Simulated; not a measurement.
# CoO3, PBE: a self-consistent calculation at fixed positions

Program: an electronic-structure code (development build), plane waves with its own PAW datasets. The cell is a known structure type with other elements put in, then strained and with its atoms displaced. It was generated, and needn't be a real material.

## Input

Lengths are in Å, energies in eV and positions fractional. Keys for the starting density, mixing and convergence are left out.

```yaml
crystal:
  lattice:
    - [3.162073, -0.017368, -0.04529]
    - [-0.017368, 3.253453, -0.019569]
    - [-0.04529, -0.019569, 3.247844]
  atoms:
    - { symbol: Co, position: [0.992105, 0.001285, 0.000176] }
    - { symbol: O, position: [0.987111, 0.496459, 0.478285] }
    - { symbol: O, position: [0.531853, 0.983001, 0.495062] }
    - { symbol: O, position: [0.524026, 0.50705, 0.016055] }
kpoints:
  mp_grid: { grid: [6, 6, 6], shift: [0.5, 0.0, 0.5] }
magnetization:
  spin_polarized: false
scf:
  occupations: { method: fermi_dirac }
  lower_state_search: "off"
hamiltonian:
  pseudopotentials: { kind: paw }
  xc: pbe
basis:
  ecutwfc: 420
```

## Result

- Free energy: -6816.5642 eV per cell, -1704.1411 eV per atom (its zero depends on the PAW datasets)
- Energy extrapolated to zero smearing: -6816.4676 eV per cell
- Valence electrons: 35
- k-points at the start of the run: 108
- Spin: not polarised

Electrons near each atom are the smooth valence density's integral over a sphere (radii in Å: Co 1.39, O 0.95). The spheres may overlap, only waves up to 11 Å⁻¹ are summed, and the values aren't ionic charges.

| Atom | Electrons |
|---|---|
| Co 1 | 16.32 |
| O 2 | 5.32 |
| O 3 | 5.35 |
| O 4 | 5.34 |

Long-wave Fourier components of the smooth valence density, as its integral over the cell times exp(-iG·r), in electrons:

| h k l | d, Å | Re | Im |
|---|---|---|---|
| 0 1 0 | 3.253 | 8.36 | 0.47 |
| 0 0 1 | 3.247 | 8.38 | -1.21 |
| 1 0 0 | 3.161 | 8.36 | 2.54 |
| 0 1 -1 | 2.312 | 7.21 | -0.91 |
| 1 0 -1 | 2.298 | 7.14 | 0.16 |
| 0 1 1 | 2.284 | 7.19 | 0.46 |
| 1 -1 0 | 2.280 | 7.30 | 1.11 |
| 1 1 0 | 2.255 | 7.09 | -0.21 |
| 1 0 1 | 2.233 | 7.19 | 0.07 |
| 1 1 -1 | 1.877 | 16.9 | -0.27 |
| 1 -1 -1 | 1.876 | 16.8 | -0.56 |
| 1 -1 1 | 1.855 | 16.6 | -0.23 |
| 1 1 1 | 1.827 | 16.3 | 0.06 |
| 0 2 0 | 1.627 | 14.0 | 0.23 |

This state isn't known to be the ground state.
